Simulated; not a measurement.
# Pd2NbGa3, a composed functional: a self-consistent calculation at fixed positions

Program: an electronic-structure code (development build), plane waves with its own PAW datasets. The cell is a known structure type with other elements put in, then strained and with its atoms displaced. It was generated, and needn't be a real material.

## Input

Lengths are in Å, energies in eV and positions fractional. Keys for the starting density, mixing and convergence are left out.

```yaml
crystal:
  lattice:
    - [5.178689, 0.00267, -0.000349]
    - [-2.587032, 4.491141, 0.00215]
    - [-0.000275, 0.001799, 4.088197]
  atoms:
    - { symbol: Pd, position: [0.379556, 0.657909, 0.991522] }
    - { symbol: Pd, position: [0.730519, 0.34085, 0.051087] }
    - { symbol: Nb, position: [0.977863, 0.873289, 0.053209] }
    - { symbol: Ga, position: [0.473822, 0.035898, 0.498669] }
    - { symbol: Ga, position: [0.519735, 0.531332, 0.499939] }
    - { symbol: Ga, position: [0.952558, 0.505897, 0.557258] }
kpoints:
  mp_grid: { grid: [4, 4, 5], shift: [0.5, 0.0, 0.0] }
magnetization:
  spin_polarized: false
scf:
  occupations: { method: fermi_dirac }
  lower_state_search: "off"
hamiltonian:
  pseudopotentials: { kind: paw }
  xc: { exchange: b88, correlation: pbe }
basis:
  ecutwfc: 420
```

## Result

- Free energy: -29925.0857 eV per cell, -4987.5143 eV per atom (its zero depends on the PAW datasets)
- Energy extrapolated to zero smearing: -29925.0320 eV per cell
- Valence electrons: 88
- k-points at the start of the run: 40
- Spin: not polarised

Electrons near each atom are the smooth valence density's integral over a sphere (radii in Å: Pd 1.40, Nb 1.40, Ga 1.40). The spheres may overlap, only waves up to 11 Å⁻¹ are summed, and the values aren't ionic charges.

| Atom | Electrons |
|---|---|
| Pd 1 | 17.59 |
| Pd 2 | 17.89 |
| Nb 3 | 11.32 |
| Ga 4 | 12.40 |
| Ga 5 | 12.60 |
| Ga 6 | 12.78 |

Long-wave Fourier components of the smooth valence density, as its integral over the cell times exp(-iG·r), in electrons:

| h k l | d, Å | Re | Im |
|---|---|---|---|
| 0 1 0 | 4.492 | -20.3 | 6.89 |
| 1 0 0 | 4.489 | -14.1 | 8.57 |
| 1 -1 0 | 4.485 | -15.8 | -7.61 |
| 0 0 1 | 4.088 | 5.09 | -3.03 |
| 0 1 1 | 3.025 | -1.58 | 1.85 |
| 1 0 1 | 3.023 | 9.79 | 2.69 |
| 0 1 -1 | 3.022 | 2.73 | 8.23 |
| 1 -1 -1 | 3.022 | 5.15 | 8.11 |
| 1 0 -1 | 3.022 | 2.85 | 0.84 |
| 1 -1 1 | 3.020 | -1.56 | 4.14 |
| 1 1 0 | 2.594 | 13.9 | -6.55 |
| 1 -2 0 | 2.591 | 12.6 | -16.7 |
| 2 -1 0 | 2.589 | 12.5 | -16.0 |
| 0 2 0 | 2.246 | 14.0 | -2.22 |

This state isn't known to be the ground state.
